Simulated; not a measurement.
# Li2K2Se2, PBEsol: a self-consistent calculation at fixed positions

Program: an electronic-structure code (development build), plane waves with its own PAW datasets. The cell is strained, with displaced atoms. It was generated, and needn't be a real material.

## Input

Lengths are in Å, energies in eV and positions fractional. Keys for the starting density, mixing and convergence are left out.

```yaml
crystal:
  lattice:
    - [4.346368, -0.004535, 0.007823]
    - [-0.004535, 4.356384, -0.016699]
    - [0.01254, -0.026769, 7.010162]
  atoms:
    - { symbol: Li, position: [0.739245, 0.24393, 0.022665] }
    - { symbol: Li, position: [0.246838, 0.729739, 0.99799] }
    - { symbol: K, position: [0.261496, 0.299473, 0.649098] }
    - { symbol: K, position: [0.760629, 0.768192, 0.37331] }
    - { symbol: Se, position: [0.219242, 0.28844, 0.1963] }
    - { symbol: Se, position: [0.755926, 0.762931, 0.752973] }
kpoints:
  mp_grid: { grid: [4, 4, 3], shift: [0.0, 0.0, 0.5] }
magnetization:
  spin_polarized: false
scf:
  occupations: { method: gaussian, width: 0.0128 }
  lower_state_search: "off"
hamiltonian:
  pseudopotentials: { kind: paw }
  xc: pbesol
basis:
  ecutwfc: 420
```

## Result

- Free energy: -14292.9609 eV per cell, -2382.1601 eV per atom (its zero depends on the PAW datasets)
- Energy extrapolated to zero smearing: -14292.9609 eV per cell
- Valence electrons: 56
- k-points at the start of the run: 26
- Spin: not polarised

Electrons near each atom are the smooth valence density's integral over a sphere (radii in Å: Li 1.40, K 1.40, Se 1.40). The spheres may overlap, only waves up to 11 Å⁻¹ are summed, and the values aren't ionic charges.

| Atom | Electrons |
|---|---|
| Li 1 | 2.75 |
| Li 2 | 2.75 |
| K 3 | 7.92 |
| K 4 | 7.96 |
| Se 5 | 15.12 |
| Se 6 | 15.11 |

Long-wave Fourier components of the smooth valence density, as the integral over the cell of the density times exp(-iG·r), in electrons:

| h k l | d, Å | Re | Im |
|---|---|---|---|
| 0 0 1 | 7.010 | 0.35 | 1.27 |
| 0 1 0 | 4.356 | -3.57 | 0.61 |
| 1 0 0 | 4.346 | 2.93 | 0.25 |
| 0 1 -1 | 3.713 | 14.7 | -6.39 |
| 1 0 1 | 3.700 | -13.9 | -6.86 |
| 1 0 -1 | 3.688 | 15.2 | -2.06 |
| 0 1 1 | 3.687 | -15.8 | -2.66 |
| 0 0 2 | 3.505 | -19.5 | -7.38 |
| 1 -1 0 | 3.080 | 27.7 | 6.81 |
| 1 1 0 | 3.074 | -28.3 | 5.17 |
| 1 -1 1 | 2.828 | -3.36 | 2.84 |
| 1 1 -1 | 2.818 | 7.33 | -0.06 |
| 1 1 1 | 2.812 | 4.25 | -1.97 |
| 1 -1 -1 | 2.812 | -9.25 | -1.26 |

This state isn't known to be the ground state.
